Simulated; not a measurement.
# Ge2Si2Eu2, r2SCAN: a self-consistent calculation at fixed positions

Program: an electronic-structure code (development build), plane waves with its own PAW datasets. The cell is a known structure type with other elements put in, at an estimated volume. It was generated, and needn't be a real material.

## Input

Lengths are in Å, energies in eV and positions fractional. Keys for the starting density, mixing and convergence are left out.

```yaml
crystal:
  lattice:
    - [2.170907, 3.76012, 0.0]
    - [-2.170907, 3.76012, 0.0]
    - [0.0, 0.0, 8.695739]
  atoms:
    - { symbol: Ge, position: [0.3333, 0.3334, 0.25] }
    - { symbol: Ge, position: [0.6666, 0.6667, 0.75] }
    - { symbol: Si, position: [0.3333, 0.3334, 0.75] }
    - { symbol: Si, position: [0.6666, 0.6667, 0.25] }
    - { symbol: Eu, position: [0.0, 0.0, 0.0] }
    - { symbol: Eu, position: [0.0, 0.0, 0.5] }
kpoints:
  mp_grid: { grid: [5, 5, 2], shift: [0.0, 0.0, 0.0] }
magnetization:
  spin_polarized: false
scf:
  occupations: { method: fermi_dirac }
  lower_state_search: standard
hamiltonian:
  pseudopotentials: { kind: paw }
  xc: r2scan
basis:
  ecutwfc: 500
```

## Result

- Free energy: -27432.7267 eV per cell, -4572.1211 eV per atom (its zero depends on the PAW datasets)
- Energy extrapolated to zero smearing: -27432.6024 eV per cell
- Valence electrons: 70
- k-points at the start of the run: 26 (the crystal's symmetry wasn't imposed)
- Spin: not polarised

Electrons near each atom are the smooth valence density's integral over a sphere (radii in Å: Ge 1.40, Si 1.40, Eu 1.40). The spheres may overlap, only waves up to 11 Å⁻¹ are summed, and the values aren't ionic charges.

| Atom | Electrons |
|---|---|
| Ge 1 | 13.07 |
| Ge 2 | 13.07 |
| Si 3 | 3.27 |
| Si 4 | 3.27 |
| Eu 5 | 14.64 |
| Eu 6 | 14.64 |

Long-wave Fourier components of the smooth valence density, as its integral over the cell times exp(-iG·r), in electrons:

| h k l | d, Å | Re | Im |
|---|---|---|---|
| 0 0 2 | 4.348 | -2.34 | 0.00 |
| 0 1 0 | 3.760 | 10.1 | 0.00 |
| 1 0 0 | 3.760 | 10.1 | 0.00 |
| 1 1 0 | 3.760 | 10.1 | 0.00 |
| 0 1 1 | 3.451 | -15.5 | 0.00 |
| 0 1 -1 | 3.451 | 15.5 | 0.00 |
| 1 0 1 | 3.451 | -15.5 | 0.00 |
| 1 0 -1 | 3.451 | 15.5 | 0.00 |
| 1 1 1 | 3.451 | 15.5 | 0.00 |
| 1 1 -1 | 3.451 | -15.5 | 0.00 |
| 0 1 2 | 2.844 | 28.5 | 0.00 |
| 0 1 -2 | 2.844 | 28.5 | 0.00 |
| 1 0 2 | 2.844 | 28.5 | 0.00 |
| 1 0 -2 | 2.844 | 28.5 | 0.00 |

This state isn't known to be the ground state.
